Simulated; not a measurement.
# Ba2O6Ce2, PBE: a self-consistent calculation at fixed positions

Program: an electronic-structure code (development build), plane waves with its own PAW datasets. The cell is strained, with displaced atoms. It was generated, and needn't be a real material.

## Input

Lengths are in Å, energies in eV and positions fractional. Keys for the starting density, mixing and convergence are left out.

```yaml
crystal:
  lattice:
    - [6.195448, -0.02279, 0.005448]
    - [3.067658, 5.386738, -0.054104]
    - [3.0853, 1.73043, 5.03293]
  atoms:
    - { symbol: Ba, position: [0.239153, 0.25736, 0.25224] }
    - { symbol: Ba, position: [0.749094, 0.762515, 0.735749] }
    - { symbol: O, position: [0.797213, 0.705061, 0.239952] }
    - { symbol: O, position: [0.250838, 0.800906, 0.696723] }
    - { symbol: O, position: [0.69053, 0.249172, 0.811462] }
    - { symbol: O, position: [0.193823, 0.312099, 0.747742] }
    - { symbol: O, position: [0.763003, 0.206869, 0.294408] }
    - { symbol: O, position: [0.278704, 0.762182, 0.207393] }
    - { symbol: Ce, position: [0.003913, 0.005151, 0.997219] }
    - { symbol: Ce, position: [0.501792, 0.49344, 0.495378] }
kpoints:
  mp_grid: { grid: [4, 4, 4], shift: [0.5, 0.5, 0.0] }
magnetization:
  spin_polarized: false
scf:
  occupations: { method: fermi_dirac }
  lower_state_search: "off"
hamiltonian:
  pseudopotentials: { kind: paw }
  xc: pbe
basis:
  ecutwfc: 420
```

## Result

- Free energy: -28471.3095 eV per cell, -2847.1310 eV per atom (its zero depends on the PAW datasets)
- Energy extrapolated to zero smearing: -28471.3095 eV per cell
- Valence electrons: 80
- k-points at the start of the run: 32
- Spin: not polarised

Electrons near each atom are the smooth valence density's integral over a sphere (radii in Å: Ba 1.40, O 0.95, Ce 1.40). The spheres may overlap, only waves up to 11 Å⁻¹ are summed, and the values aren't ionic charges.

| Atom | Electrons |
|---|---|
| Ba 1 | 7.35 |
| Ba 2 | 7.34 |
| O 3 | 5.65 |
| O 4 | 5.66 |
| O 5 | 5.65 |
| O 6 | 5.68 |
| O 7 | 5.70 |
| O 8 | 5.67 |
| Ce 9 | 9.74 |
| Ce 10 | 9.70 |

Long-wave Fourier components of the smooth valence density, as its integral over the cell times exp(-iG·r), in electrons:

| h k l | d, Å | Re | Im |
|---|---|---|---|
| 0 1 0 | 5.119 | 0.24 | -0.50 |
| 1 0 0 | 5.064 | 1.37 | -0.31 |
| 0 0 1 | 5.048 | -0.17 | -0.41 |
| 1 1 1 | 5.029 | -0.80 | -0.72 |
| 1 0 1 | 4.417 | 13.0 | -0.66 |
| 1 1 0 | 4.393 | 13.1 | 0.29 |
| 0 1 1 | 4.350 | 12.8 | -0.49 |
| 0 1 -1 | 3.132 | 7.27 | -0.71 |
| 1 -1 0 | 3.124 | 6.63 | 0.08 |
| 1 2 1 | 3.099 | 8.55 | 0.41 |
| 2 1 1 | 3.098 | 8.32 | -1.77 |
| 1 0 -1 | 3.083 | 6.68 | 1.52 |
| 1 1 2 | 3.075 | 8.55 | 1.78 |
| 1 -1 1 | 2.679 | -0.91 | -0.44 |

This state isn't known to be the ground state.
